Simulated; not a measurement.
# Cd2Sb4S6Br4, PBE: a self-consistent calculation at fixed positions

Program: an electronic-structure code (development build), plane waves with its own PAW datasets. The cell is a known structure type with other elements put in, at an estimated volume. It was generated, and needn't be a real material.

## Input

Lengths are in Å, energies in eV and positions fractional. Keys for the starting density, mixing and convergence are left out.

```yaml
crystal:
  lattice:
    - [0.0, 3.932464, 0.0]
    - [10.255076, -1.966232, 0.0]
    - [-4.501968, 1.966232, -10.378882]
  atoms:
    - { symbol: Cd, position: [0.3494, 0.15202, 0.45322] }
    - { symbol: Cd, position: [0.6506, 0.84798, 0.54678] }
    - { symbol: Sb, position: [0.04515, 0.3076, 0.2173] }
    - { symbol: Sb, position: [0.95485, 0.6924, 0.7827] }
    - { symbol: Sb, position: [0.70357, 0.31698, 0.90984] }
    - { symbol: Sb, position: [0.29643, 0.68302, 0.09016] }
    - { symbol: S, position: [0.32098, 0.50351, 0.86155] }
    - { symbol: S, position: [0.67902, 0.49649, 0.13845] }
    - { symbol: S, position: [0.09883, 0.1723, 0.97464] }
    - { symbol: S, position: [0.90117, 0.8277, 0.02536] }
    - { symbol: S, position: [0.45991, 0.13546, 0.21564] }
    - { symbol: S, position: [0.54009, 0.86454, 0.78436] }
    - { symbol: Br, position: [0.21239, 0.07395, 0.64917] }
    - { symbol: Br, position: [0.78761, 0.92605, 0.35083] }
    - { symbol: Br, position: [0.89597, 0.3383, 0.54636] }
    - { symbol: Br, position: [0.10403, 0.6617, 0.45364] }
kpoints:
  mp_grid: { grid: [5, 2, 2], shift: [0.5, 0.5, 0.0] }
magnetization:
  spin_polarized: false
scf:
  occupations: { method: fermi_dirac }
  lower_state_search: "off"
hamiltonian:
  pseudopotentials: { kind: paw }
  xc: pbe
basis:
  ecutwfc: 420
```

## Result

- Free energy: -58999.4374 eV per cell, -3687.4648 eV per atom (its zero depends on the PAW datasets)
- Energy extrapolated to zero smearing: -58999.4373 eV per cell
- Valence electrons: 164
- k-points at the start of the run: 10
- Spin: not polarised

Electrons near each atom are the smooth valence density's integral over a sphere (radii in Å: Cd 1.40, Sb 1.40, S 1.32, Br 1.40). The spheres may overlap, only waves up to 11 Å⁻¹ are summed, and the values aren't ionic charges.

| Atom | Electrons |
|---|---|
| Cd 1 | 18.69 |
| Cd 2 | 18.69 |
| Sb 3 | 12.88 |
| Sb 4 | 12.88 |
| Sb 5 | 12.86 |
| Sb 6 | 12.86 |
| S 7 | 5.24 |
| S 8 | 5.24 |
| S 9 | 5.22 |
| S 10 | 5.22 |
| S 11 | 5.22 |
| S 12 | 5.22 |
| Br 13 | 6.11 |
| Br 14 | 6.11 |
| Br 15 | 6.11 |
| Br 16 | 6.11 |

Long-wave Fourier components of the smooth valence density, as the integral over the cell of the density times exp(-iG·r), in electrons:

| h k l | d, Å | Re | Im |
|---|---|---|---|
| 0 0 1 | 10.379 | -6.61 | 0.00 |
| 0 1 0 | 9.408 | 6.82 | 0.00 |
| 0 1 -1 | 8.969 | -13.4 | 0.00 |
| 0 1 1 | 5.900 | -48.9 | 0.00 |
| 0 1 -2 | 5.579 | -3.68 | 0.00 |
| 0 0 2 | 5.189 | 21.2 | 0.00 |
| 0 2 -1 | 5.118 | 1.84 | 0.00 |
| 0 2 0 | 4.704 | -39.6 | 0.00 |
| 0 2 -2 | 4.485 | -14.2 | 0.00 |
| 0 1 2 | 3.930 | 28.0 | 0.00 |
| 1 0 0 | 3.841 | 0.16 | 0.00 |
| 1 -1 1 | 3.841 | 0.16 | 0.00 |
| 0 1 -3 | 3.769 | -18.6 | 0.00 |
| 0 2 1 | 3.759 | -9.63 | 0.00 |

This state isn't known to be the ground state.
